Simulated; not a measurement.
# W4, PBE: a self-consistent calculation at fixed positions

Program: an electronic-structure code (development build), plane waves with its own PAW datasets. The cell is a known structure type with other elements put in, then strained and with its atoms displaced. It was generated, and needn't be a real material.

## Input

Lengths are in Å, energies in eV and positions fractional. Keys for the starting density, mixing and convergence are left out.

```yaml
crystal:
  lattice:
    - [1.450316, 2.601111, -0.006478]
    - [-1.463568, 2.608762, 0.006103]
    - [-0.040743, -0.000701, 9.451219]
  atoms:
    - { symbol: W, position: [0.095429, 0.98028, 0.995711] }
    - { symbol: W, position: [0.053627, 0.928774, 0.502965] }
    - { symbol: W, position: [0.300307, 0.389162, 0.747256] }
    - { symbol: W, position: [0.685216, 0.687129, 0.257643] }
kpoints:
  mp_grid: { grid: [7, 7, 2], shift: [0.5, 0.5, 0.0] }
magnetization:
  spin_polarized: false
scf:
  occupations: { method: cold, width: 0.0569 }
  lower_state_search: "off"
hamiltonian:
  pseudopotentials: { kind: paw }
  xc: pbe
basis:
  ecutwfc: 420
```

## Result

- Free energy: -41536.8245 eV per cell, -10384.2061 eV per atom (its zero depends on the PAW datasets)
- Energy extrapolated to zero smearing: -41536.8249 eV per cell
- Valence electrons: 56
- k-points at the start of the run: 50
- Spin: not polarised

Electrons near each atom are the smooth valence density's integral over a sphere (radii in Å: W 1.40). The spheres may overlap, only waves up to 11 Å⁻¹ are summed, and the values aren't ionic charges.

| Atom | Electrons |
|---|---|
| W 1 | 12.32 |
| W 2 | 12.44 |
| W 3 | 12.42 |
| W 4 | 12.34 |

Long-wave Fourier components of the smooth valence density, as its integral over the cell times exp(-iG·r), in electrons:

| h k l | d, Å | Re | Im |
|---|---|---|---|
| 0 0 1 | 9.451 | -0.86 | 0.61 |
| 0 0 2 | 4.726 | 0.03 | 0.82 |
| 0 0 3 | 3.150 | 1.50 | 0.99 |
| 1 1 0 | 2.605 | 5.00 | -0.82 |
| 0 1 0 | 2.549 | 4.36 | 4.98 |
| 1 0 0 | 2.538 | 6.22 | -5.49 |
| 1 1 -1 | 2.511 | 9.06 | -5.30 |
| 1 1 1 | 2.511 | -9.84 | -1.07 |
| 0 1 1 | 2.465 | 9.35 | -3.86 |
| 0 1 -1 | 2.456 | -7.97 | -0.02 |
| 1 0 -1 | 2.455 | -11.1 | -2.16 |
| 1 0 1 | 2.446 | 9.92 | -0.74 |
| 0 0 4 | 2.363 | 20.6 | -0.46 |
| 1 1 -2 | 2.281 | 13.8 | -2.53 |

This state isn't known to be the ground state.
